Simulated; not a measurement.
# Pt2Bi2, r2SCANh: a self-consistent calculation at fixed positions

Program: an electronic-structure code (development build), plane waves with its own PAW datasets. The cell matches entry 9008911 of the Crystallography Open Database, at 1.007 times its volume per atom.

## Input

Lengths are in Å, energies in eV and positions fractional. Keys for the starting density, mixing and convergence are left out.

```yaml
crystal:
  lattice:
    - [4.325378, 0.0, 0.0]
    - [-2.162689, 3.745888, 0.0]
    - [0.0, 0.0, 5.503204]
  atoms:
    - { symbol: Pt, position: [0.0, 0.0, 0.0] }
    - { symbol: Pt, position: [0.0, 0.0, 0.5] }
    - { symbol: Bi, position: [0.33333, 0.66667, 0.25] }
    - { symbol: Bi, position: [0.66666, 0.33333, 0.75] }
kpoints:
  mp_grid: { grid: [3, 3, 2], shift: [0, 0, 0] }
magnetization:
  spin_polarized: false
scf:
  occupations: { method: fermi_dirac }
hamiltonian:
  pseudopotentials: { kind: paw }
  xc: r2scanh
basis:
  ecutwfc: 500
```

## Result

The hybrid ran on the mesh above. Its free energy and density were then corrected to a 5×5×3 mesh, by adding the change that an r2SCAN run showed between the two meshes.

- Free energy: -49892.0633 eV per cell, -12473.0158 eV per atom (its zero depends on the PAW datasets)
- Valence electrons: 66
- k-points at the start of the run: 6
- Spin: not polarised

Electrons near each atom are the smooth valence density's integral over a sphere (radii in Å: Pt 1.40, Bi 1.40). The spheres may overlap, only waves up to 11 Å⁻¹ are summed, and the values aren't ionic charges.

| Atom | Electrons |
|---|---|
| Pt 1 | 17.12 |
| Pt 2 | 17.12 |
| Bi 3 | 12.86 |
| Bi 4 | 12.86 |

Long-wave Fourier components of the smooth valence density, as its integral over the cell times exp(-iG·r), in electrons:

| h k l | d, Å | Re | Im |
|---|---|---|---|
| 0 1 0 | 3.746 | 16.2 | 0.00 |
| 1 0 0 | 3.746 | 16.2 | 0.00 |
| 1 -1 0 | 3.746 | 16.2 | 0.00 |
| 0 1 1 | 3.097 | 14.1 | 0.00 |
| 0 1 -1 | 3.097 | -14.1 | 0.00 |
| 1 0 1 | 3.097 | -14.1 | 0.00 |
| 1 0 -1 | 3.097 | 14.1 | 0.00 |
| 1 -1 1 | 3.097 | 14.1 | 0.00 |
| 1 -1 -1 | 3.097 | -14.1 | 0.00 |
| 0 0 2 | 2.752 | 5.80 | 0.00 |
| 0 1 2 | 2.218 | 20.4 | 0.00 |
| 0 1 -2 | 2.218 | 20.4 | 0.00 |
| 1 0 2 | 2.218 | 20.4 | 0.00 |
| 1 0 -2 | 2.218 | 20.4 | 0.00 |

This state isn't known to be the ground state.
